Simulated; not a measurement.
# Te2Cu3O6Br2, PBEsol: a self-consistent calculation at fixed positions

Program: an electronic-structure code (development build), plane waves with its own PAW datasets. The cell is strained, with displaced atoms. It was generated, and needn't be a real material.

## Input

Lengths are in Å, energies in eV and positions fractional. Keys for the starting density, mixing and convergence are left out.

```yaml
crystal:
  lattice:
    - [-8.221076, -0.020336, -0.011447]
    - [-1.397714, -3.153594, 4.485461]
    - [-1.382145, 3.145192, 4.484406]
  atoms:
    - { symbol: Te, position: [0.75414, 0.681797, 0.657323] }
    - { symbol: Te, position: [0.241048, 0.33223, 0.348574] }
    - { symbol: Cu, position: [0.658673, 0.074184, 0.073019] }
    - { symbol: Cu, position: [0.353541, 0.920918, 0.903613] }
    - { symbol: O, position: [0.645705, 0.368253, 0.783748] }
    - { symbol: O, position: [0.359063, 0.232178, 0.628845] }
    - { symbol: O, position: [0.364456, 0.634371, 0.23079] }
    - { symbol: O, position: [0.634003, 0.771277, 0.381404] }
    - { symbol: Cu, position: [0.511259, 0.509215, 0.512066] }
    - { symbol: O, position: [0.361933, 0.127019, 0.150858] }
    - { symbol: O, position: [0.628402, 0.855449, 0.849972] }
    - { symbol: Br, position: [0.834305, 0.240259, 0.2169] }
    - { symbol: Br, position: [0.134196, 0.798785, 0.765162] }
kpoints:
  mp_grid: { grid: [3, 4, 4], shift: [0.0, 0.5, 0.0] }
magnetization:
  spin_polarized: false
scf:
  occupations: { method: fermi_dirac }
  lower_state_search: "off"
hamiltonian:
  pseudopotentials: { kind: paw }
  xc: pbesol
basis:
  ecutwfc: 420
```

## Result

- Free energy: -42400.2451 eV per cell, -3261.5573 eV per atom (its zero depends on the PAW datasets)
- Energy extrapolated to zero smearing: -42400.1777 eV per cell
- Valence electrons: 139
- k-points at the start of the run: 24
- Spin: not polarised

Electrons near each atom are the smooth valence density's integral over a sphere (radii in Å: Te 1.40, Cu 1.40, O 0.95, Br 1.40). The spheres may overlap, only waves up to 11 Å⁻¹ are summed, and the values aren't ionic charges.

| Atom | Electrons |
|---|---|
| Te 1 | 14.95 |
| Te 2 | 14.60 |
| Cu 3 | 18.90 |
| Cu 4 | 18.86 |
| O 5 | 5.70 |
| O 6 | 5.73 |
| O 7 | 5.62 |
| O 8 | 5.77 |
| Cu 9 | 19.06 |
| O 10 | 5.65 |
| O 11 | 5.81 |
| Br 12 | 6.07 |
| Br 13 | 6.01 |

Long-wave Fourier components of the smooth valence density, as its integral over the cell times exp(-iG·r), in electrons:

| h k l | d, Å | Re | Im |
|---|---|---|---|
| 1 0 0 | 7.856 | -52.9 | 2.58 |
| 0 1 0 | 5.156 | 4.76 | 2.15 |
| 0 0 1 | 5.155 | 0.00 | 3.91 |
| 1 1 0 | 4.700 | -9.94 | -3.04 |
| 1 0 1 | 4.680 | -7.48 | -0.77 |
| 1 1 1 | 4.510 | 12.9 | 2.21 |
| 0 1 1 | 4.487 | 24.1 | -0.15 |
| 1 0 -1 | 4.016 | 7.12 | 3.77 |
| 1 -1 0 | 4.004 | 8.01 | 1.39 |
| 2 0 0 | 3.928 | -24.3 | -2.61 |
| 2 1 1 | 3.513 | -6.92 | -2.21 |
| 1 -1 -1 | 3.479 | -80.4 | -0.51 |
| 2 1 0 | 3.423 | -13.5 | 6.24 |
| 2 0 1 | 3.408 | -11.8 | 4.43 |

This state isn't known to be the ground state.
